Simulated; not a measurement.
# GeSrP2O8, r2SCAN: a self-consistent calculation at fixed positions

Program: an electronic-structure code (development build), plane waves with its own PAW datasets. The cell is a slab in vacuum. It was generated, and needn't be a real material.

## Input

Lengths are in Å, energies in eV and positions fractional. Keys for the starting density, mixing and convergence are left out.

```yaml
crystal:
  lattice:
    - [7.491306, 0.0, 0.0]
    - [0.3178, -4.755681, 0.0]
    - [0.0, 0.0, 20.48760105]
  atoms:
    - { symbol: Ge, position: [0.993576, 0.083452, 0.42020315] }
    - { symbol: Sr, position: [0.504082, 0.018432, 0.41488508] }
    - { symbol: P, position: [0.79956, 0.539033, 0.49887934] }
    - { symbol: P, position: [0.217515, 0.965636, 0.55677937] }
    - { symbol: O, position: [0.964155, 0.39175, 0.46430464] }
    - { symbol: O, position: [0.064658, 0.151576, 0.58511492] }
    - { symbol: O, position: [0.596537, 0.464526, 0.47452063] }
    - { symbol: O, position: [0.439341, 0.028945, 0.55643113] }
    - { symbol: O, position: [0.799461, 0.576768, 0.56832124] }
    - { symbol: O, position: [0.209857, 0.599256, 0.58303763] }
    - { symbol: O, position: [0.188337, 0.921875, 0.47547888] }
    - { symbol: O, position: [0.826801, 0.88482, 0.46318237] }
kpoints:
  mp_grid: { grid: [3, 4, 1], shift: [0.0, 0.5, 0.0] }
magnetization:
  spin_polarized: false
scf:
  occupations: { method: fermi_dirac }
  lower_state_search: "off"
hamiltonian:
  pseudopotentials: { kind: paw }
  xc: r2scan
efield:
  axis: 3
  dipole_correction: true
  amplitude: -0.203
basis:
  ecutwfc: 500
```

## Result

- Free energy: -13921.0109 eV per cell, -1160.0842 eV per atom (its zero depends on the PAW datasets)
- Energy extrapolated to zero smearing: -13920.8811 eV per cell
- Valence electrons: 82
- k-points at the start of the run: 6
- Spin: not polarised

Electrons near each atom are the smooth valence density's integral over a sphere (radii in Å: Ge 1.40, Sr 1.40, P 1.39, O 0.95). The spheres may overlap, only waves up to 11 Å⁻¹ are summed, and the values aren't ionic charges.

| Atom | Electrons |
|---|---|
| Ge 1 | 13.84 |
| Sr 2 | 7.91 |
| P 3 | 8.59 |
| P 4 | 7.31 |
| O 5 | 6.01 |
| O 6 | 5.72 |
| O 7 | 5.71 |
| O 8 | 5.53 |
| O 9 | 5.87 |
| O 10 | 5.35 |
| O 11 | 5.79 |
| O 12 | 5.76 |

Long-wave Fourier components of the smooth valence density, as the integral over the cell of the density times exp(-iG·r), in electrons:

| h k l | d, Å | Re | Im |
|---|---|---|---|
| 0 0 1 | 20.488 | -74.8 | -3.57 |
| 0 0 2 | 10.244 | 55.3 | 6.34 |
| 1 0 0 | 7.475 | 15.7 | 0.67 |
| 1 0 1 | 7.022 | -8.86 | -2.48 |
| 1 0 -1 | 7.022 | -19.2 | -0.17 |
| 0 0 3 | 6.829 | -29.7 | -8.03 |
| 1 0 2 | 6.038 | 0.58 | 5.60 |
| 1 0 -2 | 6.038 | 18.5 | 0.38 |
| 0 0 4 | 5.122 | 4.79 | 8.93 |
| 1 0 3 | 5.042 | 6.90 | -9.38 |
| 1 0 -3 | 5.042 | -14.2 | -0.41 |
| 0 1 0 | 4.756 | 15.4 | -3.43 |
| 0 1 1 | 4.633 | -16.3 | -5.28 |
| 0 1 -1 | 4.633 | -10.0 | 10.5 |

This state isn't known to be the ground state.
